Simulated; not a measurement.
# Cs2Co2Cl6, PBE: a self-consistent calculation at fixed positions

Program: an electronic-structure code (development build), plane waves with its own PAW datasets. The cell is strained, with displaced atoms. It was generated, and needn't be a real material.

## Input

Lengths are in Å, energies in eV and positions fractional. Keys for the starting density, mixing and convergence are left out.

```yaml
crystal:
  lattice:
    - [7.169644, -0.04723, 0.136996]
    - [-3.625724, 6.119963, -0.038599]
    - [0.114732, 0.028914, 6.239984]
  atoms:
    - { symbol: Cs, position: [0.340145, 0.668306, 0.753442] }
    - { symbol: Cs, position: [0.665204, 0.335817, 0.243259] }
    - { symbol: Co, position: [0.002325, 0.998534, 0.004198] }
    - { symbol: Co, position: [0.000992, 0.000924, 0.50602] }
    - { symbol: Cl, position: [0.156947, 0.854271, 0.236068] }
    - { symbol: Cl, position: [0.297632, 0.141605, 0.756259] }
    - { symbol: Cl, position: [0.150698, 0.303522, 0.244391] }
    - { symbol: Cl, position: [0.854924, 0.159694, 0.757745] }
    - { symbol: Cl, position: [0.687768, 0.832885, 0.250833] }
    - { symbol: Cl, position: [0.846607, 0.686011, 0.745097] }
kpoints:
  mp_grid: { grid: [3, 3, 3], shift: [0.0, 0.5, 0.5] }
magnetization:
  spin_polarized: false
scf:
  occupations: { method: fermi_dirac }
  lower_state_search: "off"
hamiltonian:
  pseudopotentials: { kind: paw }
  xc: pbe
basis:
  ecutwfc: 420
```

## Result

- Free energy: -28081.2333 eV per cell, -2808.1233 eV per atom (its zero depends on the PAW datasets)
- Energy extrapolated to zero smearing: -28081.0399 eV per cell
- Valence electrons: 94
- k-points at the start of the run: 14
- Spin: not polarised

Electrons near each atom are the smooth valence density's integral over a sphere (radii in Å: Cs 1.40, Co 1.39, Cl 1.28). The spheres may overlap, only waves up to 11 Å⁻¹ are summed, and the values aren't ionic charges.

| Atom | Electrons |
|---|---|
| Cs 1 | 6.69 |
| Cs 2 | 6.69 |
| Co 3 | 16.41 |
| Co 4 | 16.30 |
| Cl 5 | 6.21 |
| Cl 6 | 6.22 |
| Cl 7 | 6.21 |
| Cl 8 | 6.21 |
| Cl 9 | 6.20 |
| Cl 10 | 6.20 |

Long-wave Fourier components of the smooth valence density, as its integral over the cell times exp(-iG·r), in electrons:

| h k l | d, Å | Re | Im |
|---|---|---|---|
| 0 0 1 | 6.236 | 1.49 | 0.19 |
| 1 -1 0 | 6.214 | 34.5 | -0.77 |
| 1 0 0 | 6.141 | 34.0 | -0.57 |
| 0 1 0 | 6.096 | 33.7 | 0.25 |
| 1 -1 1 | 4.464 | -2.28 | -0.90 |
| 1 0 1 | 4.460 | 2.03 | 0.01 |
| 0 1 1 | 4.381 | -1.34 | 0.05 |
| 1 -1 -1 | 4.343 | 1.61 | -0.16 |
| 0 1 -1 | 4.338 | 2.01 | -0.49 |
| 1 0 -1 | 4.297 | -1.52 | -1.41 |
| 2 -1 0 | 3.583 | 27.0 | -0.77 |
| 1 -2 0 | 3.556 | 26.7 | -1.20 |
| 1 1 0 | 3.514 | 26.6 | -2.55 |
| 2 -1 1 | 3.158 | 0.14 | -0.25 |

This state isn't known to be the ground state.
